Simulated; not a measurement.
# SrHSiGa, PBE: a self-consistent calculation at fixed positions

Program: an electronic-structure code (development build), plane waves with its own PAW datasets. The cell is a known structure type with other elements put in, then strained and with its atoms displaced. It was generated, and needn't be a real material.

## Input

Lengths are in Å, energies in eV and positions fractional. Keys for the starting density, mixing and convergence are left out.

```yaml
crystal:
  lattice:
    - [4.10739, 0.018759, 0.051908]
    - [-2.037449, 3.525312, -0.127172]
    - [0.063599, -0.143201, 5.076434]
  atoms:
    - { symbol: Sr, position: [0.963853, 0.022922, 0.037757] }
    - { symbol: H, position: [0.701652, 0.396304, 0.914469] }
    - { symbol: Si, position: [0.296922, 0.654646, 0.452716] }
    - { symbol: Ga, position: [0.658318, 0.289574, 0.543518] }
kpoints:
  mp_grid: { grid: [5, 5, 4], shift: [0.0, 0.0, 0.0] }
magnetization:
  spin_polarized: false
scf:
  occupations: { method: fermi_dirac }
  lower_state_search: "off"
hamiltonian:
  pseudopotentials: { kind: paw }
  xc: pbe
basis:
  ecutwfc: 420
```

## Result

- Free energy: -7980.0078 eV per cell, -1995.0020 eV per atom (its zero depends on the PAW datasets)
- Energy extrapolated to zero smearing: -7980.0019 eV per cell
- Valence electrons: 28
- k-points at the start of the run: 51
- Spin: not polarised

Electrons near each atom are the smooth valence density's integral over a sphere (radii in Å: Sr 1.40, H 0.66, Si 1.40, Ga 1.40). The spheres may overlap, only waves up to 11 Å⁻¹ are summed, and the values aren't ionic charges.

| Atom | Electrons |
|---|---|
| Sr 1 | 8.09 |
| H 2 | 0.66 |
| Si 3 | 3.47 |
| Ga 4 | 12.29 |

Long-wave Fourier components of the smooth valence density, as its integral over the cell times exp(-iG·r), in electrons:

| h k l | d, Å | Re | Im |
|---|---|---|---|
| 0 0 1 | 5.069 | -5.50 | 0.97 |
| 1 0 0 | 3.566 | -0.75 | 8.69 |
| 1 -1 0 | 3.534 | -2.90 | -4.69 |
| 0 1 0 | 3.530 | 1.38 | -9.43 |
| 0 1 -1 | 2.978 | 3.90 | 8.31 |
| 1 -1 1 | 2.970 | 13.3 | 4.02 |
| 1 0 -1 | 2.925 | 11.5 | -2.36 |
| 1 0 1 | 2.907 | 6.55 | -7.05 |
| 1 -1 -1 | 2.833 | 7.29 | 8.97 |
| 0 1 1 | 2.822 | 8.77 | 4.85 |
| 0 0 2 | 2.534 | 11.0 | -5.08 |
| 0 1 -2 | 2.117 | 4.17 | -5.78 |
| 1 -1 2 | 2.111 | -4.05 | -2.66 |
| 1 0 -2 | 2.072 | -4.11 | 5.12 |

This state isn't known to be the ground state.
